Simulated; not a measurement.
# Ba2Co2Br6, a composed functional: a self-consistent calculation at fixed positions

Program: an electronic-structure code (development build), plane waves with its own PAW datasets. The cell is a known structure type with other elements put in, at an estimated volume. It was generated, and needn't be a real material.

## Input

Lengths are in Å, energies in eV and positions fractional. Keys for the starting density, mixing and convergence are left out.

```yaml
crystal:
  lattice:
    - [7.29142, 0.0, 0.0]
    - [-3.64571, 6.314557, 0.0]
    - [0.0, 0.0, 6.106472]
  atoms:
    - { symbol: Ba, position: [0.3333, 0.6667, 0.75] }
    - { symbol: Ba, position: [0.6666, 0.3333, 0.25] }
    - { symbol: Co, position: [0.0, 0.0, 0.0] }
    - { symbol: Co, position: [0.0, 0.0, 0.5] }
    - { symbol: Br, position: [0.1545, 0.8455, 0.25] }
    - { symbol: Br, position: [0.309, 0.1545, 0.75] }
    - { symbol: Br, position: [0.1545, 0.309, 0.25] }
    - { symbol: Br, position: [0.8455, 0.1545, 0.75] }
    - { symbol: Br, position: [0.691, 0.8455, 0.25] }
    - { symbol: Br, position: [0.8455, 0.691, 0.75] }
kpoints:
  mp_grid: { grid: [3, 3, 3], shift: [0.0, 0.0, 0.5] }
magnetization:
  spin_polarized: false
scf:
  occupations: { method: fermi_dirac }
  lower_state_search: "off"
hamiltonian:
  pseudopotentials: { kind: paw }
  xc: { exchange: { rpbe: 0.59, rpw86: 0.41 }, correlation: lda }
basis:
  ecutwfc: 420
```

## Result

- Free energy: -39476.4179 eV per cell, -3947.6418 eV per atom (its zero depends on the PAW datasets)
- Energy extrapolated to zero smearing: -39476.2414 eV per cell
- Valence electrons: 96
- k-points at the start of the run: 8
- Spin: not polarised

Electrons near each atom are the smooth valence density's integral over a sphere (radii in Å: Ba 1.40, Co 1.39, Br 1.40). The spheres may overlap, only waves up to 11 Å⁻¹ are summed, and the values aren't ionic charges.

| Atom | Electrons |
|---|---|
| Ba 1 | 7.26 |
| Ba 2 | 7.26 |
| Co 3 | 16.69 |
| Co 4 | 16.69 |
| Br 5 | 6.24 |
| Br 6 | 6.24 |
| Br 7 | 6.24 |
| Br 8 | 6.24 |
| Br 9 | 6.24 |
| Br 10 | 6.24 |

Long-wave Fourier components of the smooth valence density, as its integral over the cell times exp(-iG·r), in electrons:

| h k l | d, Å | Re | Im |
|---|---|---|---|
| 0 1 0 | 6.315 | 33.0 | 0.00 |
| 1 0 0 | 6.315 | 33.0 | 0.00 |
| 1 -1 0 | 6.315 | 33.0 | 0.00 |
| 0 1 1 | 4.390 | -2.84 | 0.00 |
| 0 1 -1 | 4.390 | 2.84 | 0.00 |
| 1 0 1 | 4.390 | 2.84 | 0.00 |
| 1 0 -1 | 4.390 | -2.84 | 0.00 |
| 1 -1 1 | 4.390 | -2.84 | 0.00 |
| 1 -1 -1 | 4.390 | 2.84 | 0.00 |
| 1 1 0 | 3.646 | 29.2 | 0.00 |
| 1 -2 0 | 3.646 | 29.2 | 0.00 |
| 2 -1 0 | 3.646 | 29.2 | 0.01 |
| 0 2 0 | 3.157 | 12.9 | 0.00 |
| 2 0 0 | 3.157 | 12.9 | 0.00 |

This state isn't known to be the ground state.
